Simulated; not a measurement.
# PrO2, PBEsol with spin-orbit coupling: a self-consistent calculation at fixed positions

Program: an electronic-structure code (development build), plane waves with its own PAW datasets. The cell is a known structure type with other elements put in, at an estimated volume. It was generated, and needn't be a real material.

## Input

Lengths are in Å, energies in eV and positions fractional. Keys for the starting density, mixing and convergence are left out.

```yaml
crystal:
  lattice:
    - [0.0, 2.736345, 2.736345]
    - [2.736345, 0.0, 2.736345]
    - [2.736345, 2.736345, 0.0]
  atoms:
    - { symbol: Pr, position: [0.0, 0.0, 0.0], spin: 2, spin_axis: [0.42054, 0.89035, 0.17442] }
    - { symbol: O, position: [0.25, 0.25, 0.25] }
    - { symbol: O, position: [0.75, 0.75, 0.75] }
kpoints:
  mp_grid: { grid: [6, 6, 6], shift: [0.0, 0.0, 0.0] }
magnetization:
  noncollinear: true
  spin_orbit: true
scf:
  occupations: { method: fermi_dirac }
hamiltonian:
  pseudopotentials: { kind: paw_fr }
  xc: pbesol
basis:
  ecutwfc: 420
```

## Result

- Free energy: -7974.4994 eV per cell, -2658.1665 eV per atom (its zero depends on the PAW datasets)
- Energy extrapolated to zero smearing: -7974.4067 eV per cell
- Valence electrons: 25
- k-points at the start of the run: 112
- Spin: spinor wavefunctions
- Total spin moment of the cell: about (0.0, 0.9, 0.0) μB

Electrons near each atom are the smooth valence density's integral over a sphere (radii in Å: Pr 1.40, O 0.95). The spheres may overlap, only waves up to 11 Å⁻¹ are summed, and the values aren't ionic charges. The spin moments are the program's own, under a smooth weight round each atom that overlaps its neighbours', so an atom can show some of a neighbour's spin and they needn't add up to the total.

| Atom | Electrons | Spin moment (x, y, z), μB |
|---|---|---|
| Pr 1 | 10.48 | -0.05, 1.01, -0.03 |
| O 2 | 5.62 | 0.00, -0.06, 0.00 |
| O 3 | 5.62 | 0.00, -0.06, 0.00 |

Long-wave Fourier components of the smooth valence density, as its integral over the cell times exp(-iG·r), in electrons:

| h k l | d, Å | Re | Im |
|---|---|---|---|
| 0 0 1 | 3.160 | 5.98 | 0.00 |
| 0 1 0 | 3.160 | 5.98 | 0.00 |
| 1 0 0 | 3.160 | 5.98 | 0.00 |
| 1 1 1 | 3.160 | 5.98 | 0.00 |
| 0 1 1 | 2.736 | -3.64 | 0.00 |
| 1 0 1 | 2.736 | -3.64 | 0.00 |
| 1 1 0 | 2.736 | -3.64 | 0.00 |
| 0 1 -1 | 1.935 | 7.79 | 0.00 |
| 1 0 -1 | 1.935 | 7.79 | 0.00 |
| 1 1 2 | 1.935 | 7.79 | 0.00 |
| 1 2 1 | 1.935 | 7.79 | 0.00 |
| 1 -1 0 | 1.935 | 7.79 | 0.00 |
| 2 1 1 | 1.935 | 7.79 | 0.00 |
| 0 1 2 | 1.650 | 1.00 | 0.00 |

This state isn't known to be the ground state. An open f shell has many self-consistent states, and a run often ends in a higher one.
